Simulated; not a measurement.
# Dy4Al2, r2SCAN: a self-consistent calculation at fixed positions

Program: an electronic-structure code (development build), plane waves with its own PAW datasets. The cell is a known structure type with other elements put in, at an estimated volume. It was generated, and needn't be a real material.

## Input

Lengths are in Å, energies in eV and positions fractional. Keys for the starting density, mixing and convergence are left out.

```yaml
crystal:
  lattice:
    - [2.454282, 4.25094, 0.0]
    - [-2.454282, 4.25094, 0.0]
    - [0.0, 0.0, 6.159549]
  atoms:
    - { symbol: Dy, position: [0.0, 0.0, 0.0] }
    - { symbol: Dy, position: [0.0, 0.0, 0.5] }
    - { symbol: Dy, position: [0.3333, 0.3334, 0.75] }
    - { symbol: Dy, position: [0.6666, 0.6667, 0.25] }
    - { symbol: Al, position: [0.3333, 0.3334, 0.25] }
    - { symbol: Al, position: [0.6666, 0.6667, 0.75] }
kpoints:
  mp_grid: { grid: [4, 4, 3], shift: [0.0, 0.0, 0.0] }
magnetization:
  spin_polarized: false
scf:
  occupations: { method: gaussian, width: 0.0225 }
hamiltonian:
  pseudopotentials: { kind: paw }
  xc: r2scan
basis:
  ecutwfc: 500
```

## Result

- Free energy: -43534.9764 eV per cell, -7255.8294 eV per atom (its zero depends on the PAW datasets)
- Energy extrapolated to zero smearing: -43534.9706 eV per cell
- Valence electrons: 86
- k-points at the start of the run: 26 (the crystal's symmetry wasn't imposed)
- Spin: not polarised

Electrons near each atom are the smooth valence density's integral over a sphere (radii in Å: Dy 1.40, Al 1.40). The spheres may overlap, only waves up to 11 Å⁻¹ are summed, and the values aren't ionic charges.

| Atom | Electrons |
|---|---|
| Dy 1 | 18.06 |
| Dy 2 | 18.06 |
| Dy 3 | 18.09 |
| Dy 4 | 18.09 |
| Al 5 | 2.27 |
| Al 6 | 2.27 |

Long-wave Fourier components of the smooth valence density, as the integral over the cell of the density times exp(-iG·r), in electrons:

| h k l | d, Å | Re | Im |
|---|---|---|---|
| 0 1 0 | 4.251 | 14.0 | 0.01 |
| 1 0 0 | 4.251 | 14.0 | -0.01 |
| 1 1 0 | 4.251 | 14.0 | 0.00 |
| 0 1 1 | 3.499 | 22.5 | -0.01 |
| 0 1 -1 | 3.499 | -22.5 | 0.01 |
| 1 0 1 | 3.499 | 22.5 | 0.01 |
| 1 0 -1 | 3.499 | -22.5 | -0.01 |
| 1 1 1 | 3.499 | -22.5 | 0.00 |
| 1 1 -1 | 3.499 | 22.5 | 0.00 |
| 0 0 2 | 3.080 | -1.13 | 0.00 |
| 0 1 2 | 2.494 | 32.6 | 0.00 |
| 0 1 -2 | 2.494 | 32.6 | 0.00 |
| 1 0 2 | 2.494 | 32.6 | 0.00 |
| 1 0 -2 | 2.494 | 32.6 | 0.00 |

This state isn't known to be the ground state. Spin polarisation was switched off, and a magnetic state may lie much lower.
